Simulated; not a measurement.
# Mg3NCl3, a composed functional: a self-consistent calculation at fixed positions

Program: an electronic-structure code (development build), plane waves with its own PAW datasets. The cell is a known structure type with other elements put in, then strained and with its atoms displaced. It was generated, and needn't be a real material.

## Input

Lengths are in Å, energies in eV and positions fractional. Keys for the starting density, mixing and convergence are left out.

```yaml
crystal:
  lattice:
    - [4.936144, 0.040628, 0.009754]
    - [0.040628, 4.925259, 0.033671]
    - [0.009754, 0.033671, 4.905591]
  atoms:
    - { symbol: Mg, position: [0.059398, 0.502616, 0.514487] }
    - { symbol: Mg, position: [0.532785, 0.020743, 0.530817] }
    - { symbol: Mg, position: [0.521182, 0.521059, 0.981037] }
    - { symbol: "N", position: [0.476358, 0.506039, 0.514827] }
    - { symbol: Cl, position: [0.445683, 0.001368, 0.946203] }
    - { symbol: Cl, position: [0.945425, 0.550224, 0.033961] }
    - { symbol: Cl, position: [0.974163, 0.024127, 0.49371] }
kpoints:
  mp_grid: { grid: [4, 4, 4], shift: [0.0, 0.5, 0.0] }
magnetization:
  spin_polarized: false
scf:
  occupations: { method: fermi_dirac }
  lower_state_search: "off"
hamiltonian:
  pseudopotentials: { kind: paw }
  xc: { exchange: { pbe: 0.6, slater: 0.4 }, correlation: pbe }
basis:
  ecutwfc: 420
```

## Result

- Free energy: -9288.6228 eV per cell, -1326.9461 eV per atom (its zero depends on the PAW datasets)
- Energy extrapolated to zero smearing: -9288.6228 eV per cell
- Valence electrons: 56
- k-points at the start of the run: 32
- Spin: not polarised

Electrons near each atom are the smooth valence density's integral over a sphere (radii in Å: Mg 1.40, N 1.02, Cl 1.28). The spheres may overlap, only waves up to 11 Å⁻¹ are summed, and the values aren't ionic charges.

| Atom | Electrons |
|---|---|
| Mg 1 | 9.19 |
| Mg 2 | 9.46 |
| Mg 3 | 9.29 |
| N 4 | 4.63 |
| Cl 5 | 6.38 |
| Cl 6 | 6.35 |
| Cl 7 | 6.34 |

Long-wave Fourier components of the smooth valence density, as its integral over the cell times exp(-iG·r), in electrons:

| h k l | d, Å | Re | Im |
|---|---|---|---|
| 1 0 0 | 4.936 | -7.95 | 0.03 |
| 0 1 0 | 4.924 | -7.36 | 1.14 |
| 0 0 1 | 4.905 | -7.85 | 4.29 |
| 1 1 0 | 3.515 | -6.79 | 2.35 |
| 0 1 1 | 3.499 | -7.02 | 5.24 |
| 1 0 1 | 3.486 | -6.47 | -2.21 |
| 1 0 -1 | 3.473 | -7.86 | 6.65 |
| 1 -1 0 | 3.458 | -6.31 | 1.28 |
| 0 1 -1 | 3.452 | -7.58 | 1.92 |
| 1 1 1 | 2.874 | 6.45 | -9.57 |
| 1 1 -1 | 2.841 | 6.92 | -7.03 |
| 1 -1 -1 | 2.835 | 8.75 | -6.19 |
| 1 -1 1 | 2.817 | 8.03 | -8.96 |
| 2 0 0 | 2.468 | 25.7 | -3.89 |

This state isn't known to be the ground state.
